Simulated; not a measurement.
# Si2LuRh2, a composed functional: a self-consistent calculation at fixed positions

Program: an electronic-structure code (development build), plane waves with its own PAW datasets. The cell is a known structure type with other elements put in, then strained and with its atoms displaced. It was generated, and needn't be a real material.

## Input

Lengths are in Å, energies in eV and positions fractional. Keys for the starting density, mixing and convergence are left out.

```yaml
crystal:
  lattice:
    - [0.027695, 4.036469, -0.039307]
    - [3.97867, 0.027695, -0.024368]
    - [2.032752, 2.079779, -4.983734]
  atoms:
    - { symbol: Si, position: [0.398781, 0.36969, 0.258115] }
    - { symbol: Si, position: [0.642062, 0.623187, 0.73265] }
    - { symbol: Lu, position: [0.995026, 0.028783, 0.988204] }
    - { symbol: Rh, position: [0.754969, 0.240587, 0.50425] }
    - { symbol: Rh, position: [0.239487, 0.767596, 0.506657] }
kpoints:
  mp_grid: { grid: [3, 3, 3], shift: [0, 0, 0] }
magnetization:
  spin_polarized: false
scf:
  occupations: { method: fermi_dirac }
hamiltonian:
  pseudopotentials: { kind: paw }
  xc: { exchange: pbesol, correlation: pbesol, exx: { coeff: 0.178 } }
basis:
  ecutwfc: 420
```

## Result

The hybrid ran on the mesh above. Its free energy and density were then corrected to a 5×5×4 mesh, by adding the change that a PBEsol run showed between the two meshes.

- Free energy: -28594.4343 eV per cell, -5718.8869 eV per atom (its zero depends on the PAW datasets)
- Valence electrons: 67
- k-points at the start of the run: 14
- Spin: not polarised

Electrons near each atom are the smooth valence density's integral over a sphere (radii in Å: Si 1.40, Lu 1.40, Rh 1.40). The spheres may overlap, only waves up to 11 Å⁻¹ are summed, and the values aren't ionic charges.

| Atom | Electrons |
|---|---|
| Si 1 | 3.98 |
| Si 2 | 4.17 |
| Lu 3 | 22.79 |
| Rh 4 | 16.80 |
| Rh 5 | 16.80 |

Long-wave Fourier components of the smooth valence density, as its integral over the cell times exp(-iG·r), in electrons:

| h k l | d, Å | Re | Im |
|---|---|---|---|
| 0 0 1 | 4.951 | -7.64 | 2.55 |
| 1 0 1 | 3.763 | 15.9 | 2.28 |
| 1 0 0 | 3.712 | 17.8 | 0.96 |
| 0 1 1 | 3.707 | 14.4 | -2.03 |
| 0 1 0 | 3.676 | 18.4 | -3.55 |
| 1 1 1 | 2.853 | -2.15 | -0.53 |
| 1 -1 0 | 2.814 | -2.30 | 2.29 |
| 1 0 2 | 2.579 | 17.0 | 2.67 |
| 0 1 2 | 2.555 | 18.2 | -0.59 |
| 1 0 -1 | 2.531 | 15.2 | -0.85 |
| 0 1 -1 | 2.525 | 14.3 | -3.89 |
| 1 1 2 | 2.496 | 32.8 | -1.37 |
| 0 0 2 | 2.475 | 31.4 | 0.95 |
| 1 -1 1 | 2.452 | 31.6 | 4.42 |

This state isn't known to be the ground state.
